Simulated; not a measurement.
# SmCo5, PBE: a self-consistent calculation at fixed positions

Program: an electronic-structure code (development build), plane waves with its own PAW datasets. The cell matches entry 1524132 of the Crystallography Open Database, at 1.041 times its volume per atom.

## Input

Lengths are in Å, energies in eV and positions fractional. Keys for the starting density, mixing and convergence are left out.

```yaml
crystal:
  lattice:
    - [5.06900563, 0.0, 0.0]
    - [-2.53450281, 4.38988859, 0.0]
    - [0.0, 0.0, 4.01710082]
  atoms:
    - { symbol: Sm, position: [0.0, 0.0, 0.0], spin: 5.0 }
    - { symbol: Co, position: [0.3333, 0.6667, 0.0], spin: 3.0 }
    - { symbol: Co, position: [0.6666, 0.3333, 0.0], spin: 3.0 }
    - { symbol: Co, position: [0.5, 0.0, 0.5], spin: 3.0 }
    - { symbol: Co, position: [0.5, 0.5, 0.5], spin: 3.0 }
    - { symbol: Co, position: [0.0, 0.5, 0.5], spin: 3.0 }
kpoints:
  mp_grid: { grid: [4, 4, 5], shift: [0.0, 0.0, 0.5] }
magnetization:
  spin_polarized: true
scf:
  occupations: { method: cold, width: 0.0311 }
hamiltonian:
  pseudopotentials: { kind: paw }
  xc: pbe
basis:
  ecutwfc: 420
```

## Result

- Free energy: -33875.3289 eV per cell, -5645.8881 eV per atom (its zero depends on the PAW datasets)
- Energy extrapolated to zero smearing: -33875.3295 eV per cell
- Valence electrons: 101
- k-points at the start of the run: 21
- Spin: collinear
- Total spin moment of the cell: about -2.3 μB

Electrons near each atom are the smooth valence density's integral over a sphere (radii in Å: Sm 1.40, Co 1.39). The spheres may overlap, only waves up to 11 Å⁻¹ are summed, and the values aren't ionic charges. The spin moments are the program's own, from other spheres that don't overlap.

| Atom | Electrons | Spin moment, μB |
|---|---|---|
| Sm 1 | 13.85 | 5.54 |
| Co 2 | 16.74 | -1.75 |
| Co 3 | 16.74 | -1.75 |
| Co 4 | 16.79 | -1.73 |
| Co 5 | 16.79 | -1.73 |
| Co 6 | 16.79 | -1.73 |

Long-wave Fourier components of the smooth valence density, as its integral over the cell times exp(-iG·r), in electrons:

| h k l | d, Å | Re | Im |
|---|---|---|---|
| 0 1 0 | 4.390 | -17.6 | 0.00 |
| 1 0 0 | 4.390 | -17.6 | 0.00 |
| 1 -1 0 | 4.390 | -17.6 | 0.00 |
| 0 0 1 | 4.017 | -3.17 | 0.00 |
| 0 1 1 | 2.964 | 8.63 | 0.00 |
| 0 1 -1 | 2.964 | 8.63 | 0.00 |
| 1 0 1 | 2.964 | 8.62 | 0.00 |
| 1 0 -1 | 2.964 | 8.62 | 0.00 |
| 1 -1 1 | 2.964 | 8.62 | 0.00 |
| 1 -1 -1 | 2.964 | 8.62 | 0.00 |
| 1 1 0 | 2.534 | 18.6 | 0.01 |
| 1 -2 0 | 2.534 | 18.6 | 0.01 |
| 2 -1 0 | 2.534 | 18.6 | 0.01 |
| 0 2 0 | 2.195 | 26.5 | 0.00 |

This state isn't known to be the ground state. An open f shell has many self-consistent states, and a run often ends in a higher one.
